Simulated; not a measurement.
# Pb4Tl4La2, r2SCAN: a self-consistent calculation at fixed positions

Program: an electronic-structure code (development build), plane waves with its own PAW datasets. The cell is a known structure type with other elements put in, at an estimated volume. It was generated, and needn't be a real material.

## Input

Lengths are in Å, energies in eV and positions fractional. Keys for the starting density, mixing and convergence are left out.

```yaml
crystal:
  lattice:
    - [4.972741, 0.0, 0.0]
    - [0.0, 4.972741, 0.0]
    - [0.0, 0.0, 11.70666]
  atoms:
    - { symbol: Pb, position: [0.0, 0.5, 0.8785] }
    - { symbol: Pb, position: [0.5, 0.0, 0.1215] }
    - { symbol: Tl, position: [0.0, 0.5, 0.6303] }
    - { symbol: Tl, position: [0.5, 0.0, 0.3697] }
    - { symbol: La, position: [0.0, 0.5, 0.239] }
    - { symbol: La, position: [0.5, 0.0, 0.761] }
    - { symbol: Pb, position: [0.0, 0.0, 0.5] }
    - { symbol: Pb, position: [0.5, 0.5, 0.5] }
    - { symbol: Tl, position: [0.0, 0.0, 0.0] }
    - { symbol: Tl, position: [0.5, 0.5, 0.0] }
kpoints:
  mp_grid: { grid: [4, 4, 2], shift: [0.0, 0.0, 0.5] }
magnetization:
  spin_polarized: false
scf:
  occupations: { method: fermi_dirac }
  lower_state_search: "off"
hamiltonian:
  pseudopotentials: { kind: paw }
  xc: r2scan
basis:
  ecutwfc: 500
```

## Result

- Free energy: -106046.1920 eV per cell, -10604.6192 eV per atom (its zero depends on the PAW datasets)
- Energy extrapolated to zero smearing: -106046.0646 eV per cell
- Valence electrons: 130
- k-points at the start of the run: 6
- Spin: not polarised

Electrons near each atom are the smooth valence density's integral over a sphere (radii in Å: Pb 1.40, Tl 1.40, La 1.40). The spheres may overlap, only waves up to 11 Å⁻¹ are summed, and the values aren't ionic charges.

| Atom | Electrons |
|---|---|
| Pb 1 | 12.24 |
| Pb 2 | 12.24 |
| Tl 3 | 11.49 |
| Tl 4 | 11.49 |
| La 5 | 8.10 |
| La 6 | 8.10 |
| Pb 7 | 12.16 |
| Pb 8 | 12.16 |
| Tl 9 | 11.50 |
| Tl 10 | 11.50 |

Long-wave Fourier components of the smooth valence density, as its integral over the cell times exp(-iG·r), in electrons:

| h k l | d, Å | Re | Im |
|---|---|---|---|
| 0 0 1 | 11.707 | 1.84 | 0.00 |
| 0 0 2 | 5.853 | 28.6 | 0.00 |
| 0 1 1 | 4.577 | 0.00 | -15.4 |
| 0 1 -1 | 4.577 | 0.00 | 15.4 |
| 1 0 1 | 4.577 | 0.00 | 15.4 |
| 1 0 -1 | 4.577 | 0.00 | -15.4 |
| 0 0 3 | 3.902 | -2.59 | 0.00 |
| 0 1 2 | 3.790 | 0.00 | 0.17 |
| 0 1 -2 | 3.790 | 0.00 | -0.17 |
| 1 0 2 | 3.790 | 0.00 | -0.17 |
| 1 0 -2 | 3.790 | 0.00 | 0.17 |
| 1 1 0 | 3.516 | -9.87 | 0.00 |
| 1 -1 0 | 3.516 | -9.87 | 0.00 |
| 1 1 1 | 3.368 | -3.39 | 0.00 |

This state isn't known to be the ground state.
